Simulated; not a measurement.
# RuHf, a composed functional: a self-consistent calculation at fixed positions

Program: an electronic-structure code (development build), plane waves with its own PAW datasets. The cell is strained, with displaced atoms. It was generated, and needn't be a real material.

## Input

Lengths are in Å, energies in eV and positions fractional. Keys for the starting density, mixing and convergence are left out.

```yaml
crystal:
  lattice:
    - [3.157882, -3.0e-06, -0.020502]
    - [-3.0e-06, 3.190737, -0.022443]
    - [-0.020502, -0.022443, 3.212164]
  atoms:
    - { symbol: Ru, position: [0.510131, 0.503482, 0.480613] }
    - { symbol: Hf, position: [0.009273, 0.046265, 0.982376] }
kpoints:
  mp_grid: { grid: [6, 6, 6], shift: [0.5, 0.0, 0.0] }
magnetization:
  spin_polarized: false
scf:
  occupations: { method: fermi_dirac }
  lower_state_search: "off"
hamiltonian:
  pseudopotentials: { kind: paw }
  xc: { exchange: { slater: 0.45, rpw86: 0.55 }, correlation: pbe }
basis:
  ecutwfc: 420
```

## Result

- Free energy: -21440.3013 eV per cell, -10720.1506 eV per atom (its zero depends on the PAW datasets)
- Energy extrapolated to zero smearing: -21440.2915 eV per cell
- Valence electrons: 42
- k-points at the start of the run: 108
- Spin: not polarised

Electrons near each atom are the smooth valence density's integral over a sphere (radii in Å: Ru 1.40, Hf 1.40). The spheres may overlap, only waves up to 11 Å⁻¹ are summed, and the values aren't ionic charges.

| Atom | Electrons |
|---|---|
| Ru 1 | 15.37 |
| Hf 2 | 24.30 |

Long-wave Fourier components of the smooth valence density, as its integral over the cell times exp(-iG·r), in electrons:

| h k l | d, Å | Re | Im |
|---|---|---|---|
| 0 0 1 | 3.212 | 7.86 | 0.76 |
| 0 1 0 | 3.191 | 7.12 | -4.99 |
| 1 0 0 | 3.158 | 7.87 | -0.40 |
| 0 1 -1 | 2.280 | 19.8 | -6.44 |
| 1 0 -1 | 2.266 | 20.5 | -3.61 |
| 0 1 1 | 2.248 | 20.3 | -1.76 |
| 1 -1 0 | 2.244 | 20.2 | 2.86 |
| 1 1 0 | 2.244 | 19.7 | -5.26 |
| 1 0 1 | 2.237 | 20.4 | 1.11 |
| 1 1 -1 | 1.856 | 5.03 | -3.87 |
| 1 -1 1 | 1.840 | 5.41 | 3.28 |
| 1 -1 -1 | 1.839 | 6.01 | 2.11 |
| 1 1 1 | 1.823 | 5.68 | -2.71 |
| 0 0 2 | 1.606 | 12.2 | 2.82 |

This state isn't known to be the ground state.
